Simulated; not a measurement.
# K2Y2Cd2Cl6, r2SCAN: a self-consistent calculation at fixed positions

Program: an electronic-structure code (development build), plane waves with its own PAW datasets. The cell is a known structure type with other elements put in, then strained and with its atoms displaced. It was generated, and needn't be a real material.

## Input

Lengths are in Å, energies in eV and positions fractional. Keys for the starting density, mixing and convergence are left out.

```yaml
crystal:
  lattice:
    - [3.973624, -0.01345, 0.059158]
    - [2.011911, -7.664914, 0.261487]
    - [-0.154418, 0.324395, -10.585873]
  atoms:
    - { symbol: K, position: [0.721396, 0.509275, 0.739367] }
    - { symbol: K, position: [0.2653, 0.472567, 0.239544] }
    - { symbol: "Y", position: [0.992791, 0.982313, 0.010658] }
    - { symbol: "Y", position: [0.006771, 0.995521, 0.50391] }
    - { symbol: Cd, position: [0.475048, 0.078811, 0.747495] }
    - { symbol: Cd, position: [0.538246, 0.918654, 0.249708] }
    - { symbol: Cl, position: [0.390459, 0.254294, 0.959897] }
    - { symbol: Cl, position: [0.62517, 0.762054, 0.457698] }
    - { symbol: Cl, position: [0.616254, 0.756058, 0.039622] }
    - { symbol: Cl, position: [0.393663, 0.240077, 0.545344] }
    - { symbol: Cl, position: [0.07585, 0.880193, 0.746711] }
    - { symbol: Cl, position: [0.932724, 0.130184, 0.247072] }
kpoints:
  mp_grid: { grid: [5, 3, 2], shift: [0.5, 0.5, 0.5] }
magnetization:
  spin_polarized: false
scf:
  occupations: { method: fermi_dirac }
  lower_state_search: "off"
hamiltonian:
  pseudopotentials: { kind: paw }
  xc: r2scan
basis:
  ecutwfc: 500
```

## Result

- Free energy: -33854.9116 eV per cell, -2821.2426 eV per atom (its zero depends on the PAW datasets)
- Energy extrapolated to zero smearing: -33854.7801 eV per cell
- Valence electrons: 122
- k-points at the start of the run: 15
- Spin: not polarised

Electrons near each atom are the smooth valence density's integral over a sphere (radii in Å: K 1.40, Y 1.40, Cd 1.40, Cl 1.28). The spheres may overlap, only waves up to 11 Å⁻¹ are summed, and the values aren't ionic charges.

| Atom | Electrons |
|---|---|
| K 1 | 7.80 |
| K 2 | 7.80 |
| Y 3 | 8.92 |
| Y 4 | 8.92 |
| Cd 5 | 18.95 |
| Cd 6 | 18.94 |
| Cl 7 | 6.26 |
| Cl 8 | 6.32 |
| Cl 9 | 6.35 |
| Cl 10 | 6.32 |
| Cl 11 | 6.36 |
| Cl 12 | 6.35 |

Long-wave Fourier components of the smooth valence density, as its integral over the cell times exp(-iG·r), in electrons:

| h k l | d, Å | Re | Im |
|---|---|---|---|
| 0 0 1 | 10.568 | -0.23 | -0.33 |
| 0 1 0 | 7.647 | 45.8 | 0.38 |
| 0 1 -1 | 6.382 | -14.6 | 0.75 |
| 0 1 1 | 6.024 | 12.4 | 0.36 |
| 0 0 2 | 5.284 | -24.0 | -4.60 |
| 0 1 -2 | 4.476 | -7.25 | 2.49 |
| 0 1 2 | 4.229 | -8.63 | 1.22 |
| 1 1 0 | 3.850 | -20.0 | 2.27 |
| 1 0 0 | 3.840 | -24.4 | 1.54 |
| 0 2 0 | 3.824 | 22.7 | 4.26 |
| 1 1 -1 | 3.669 | 3.99 | 0.19 |
| 0 2 -1 | 3.667 | -20.4 | 0.80 |
| 1 0 -1 | 3.624 | -1.07 | 1.01 |
| 1 0 1 | 3.594 | 1.19 | -1.68 |

This state isn't known to be the ground state.
